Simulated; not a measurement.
# Y2Cl2Mo2O8, r2SCAN: a self-consistent calculation at fixed positions

Program: an electronic-structure code (development build), plane waves with its own PAW datasets. The cell is disordered. It was generated, and needn't be a real material.

## Input

Lengths are in Å, energies in eV and positions fractional. Keys for the starting density, mixing and convergence are left out.

```yaml
crystal:
  lattice:
    - [5.558124, 1.111904, -0.678844]
    - [-0.357427, 7.269804, 0.908857]
    - [-0.012406, 0.556194, 6.076356]
  atoms:
    - { symbol: "Y", position: [0.124649, 0.373978, 0.842668] }
    - { symbol: "Y", position: [0.756576, 0.677089, 0.107669] }
    - { symbol: Cl, position: [0.218368, 0.772303, 0.922375] }
    - { symbol: Cl, position: [0.518185, 0.06619, 0.097669] }
    - { symbol: Mo, position: [0.564581, 0.590311, 0.612561] }
    - { symbol: Mo, position: [0.462341, 0.18593, 0.495355] }
    - { symbol: O, position: [0.14193, 0.633284, 0.433792] }
    - { symbol: O, position: [0.870595, 0.073857, 0.97778] }
    - { symbol: O, position: [0.657429, 0.33324, 0.983678] }
    - { symbol: O, position: [0.336212, 0.519756, 0.207529] }
    - { symbol: O, position: [0.860997, 0.113535, 0.343891] }
    - { symbol: O, position: [0.021261, 0.044923, 0.707048] }
    - { symbol: O, position: [0.335697, 0.828556, 0.257273] }
    - { symbol: O, position: [0.243517, 0.891044, 0.559855] }
kpoints:
  mp_grid: { grid: [3, 3, 3], shift: [0.5, 0.0, 0.0] }
magnetization:
  spin_polarized: false
scf:
  occupations: { method: fermi_dirac, width: 0.1281 }
  lower_state_search: "off"
hamiltonian:
  pseudopotentials: { kind: paw }
  xc: r2scan
basis:
  ecutwfc: 500
```

## Result

- Free energy: -24338.9005 eV per cell, -1738.4929 eV per atom (its zero depends on the PAW datasets)
- Energy extrapolated to zero smearing: -24338.4863 eV per cell
- Valence electrons: 112
- k-points at the start of the run: 14
- Spin: not polarised

Electrons near each atom are the smooth valence density's integral over a sphere (radii in Å: Y 1.40, Cl 1.28, Mo 1.40, O 0.95). The spheres may overlap, only waves up to 11 Å⁻¹ are summed, and the values aren't ionic charges.

| Atom | Electrons |
|---|---|
| Y 1 | 8.52 |
| Y 2 | 8.52 |
| Cl 3 | 6.12 |
| Cl 4 | 6.13 |
| Mo 5 | 12.03 |
| Mo 6 | 11.87 |
| O 7 | 5.35 |
| O 8 | 5.32 |
| O 9 | 5.37 |
| O 10 | 5.38 |
| O 11 | 5.24 |
| O 12 | 5.27 |
| O 13 | 5.33 |
| O 14 | 5.29 |

Long-wave Fourier components of the smooth valence density, as its integral over the cell times exp(-iG·r), in electrons:

| h k l | d, Å | Re | Im |
|---|---|---|---|
| 0 1 0 | 7.076 | 0.11 | 1.33 |
| 0 0 1 | 5.906 | -1.99 | -0.74 |
| 1 0 0 | 5.608 | -12.0 | -7.72 |
| 0 1 1 | 5.156 | 4.38 | -4.31 |
| 1 1 0 | 4.776 | 17.1 | 1.36 |
| 1 0 -1 | 4.372 | 7.20 | 3.94 |
| 0 1 -1 | 4.094 | -7.51 | 1.50 |
| 1 -1 0 | 4.093 | -1.71 | -0.37 |
| 1 0 1 | 3.818 | 11.6 | 18.7 |
| 1 -1 -1 | 3.802 | -3.00 | -2.97 |
| 1 1 1 | 3.790 | 6.79 | 3.31 |
| 1 1 -1 | 3.642 | -12.7 | -2.28 |
| 0 2 0 | 3.538 | 0.53 | -19.2 |
| 0 2 1 | 3.400 | -8.10 | 16.6 |

This state isn't known to be the ground state.
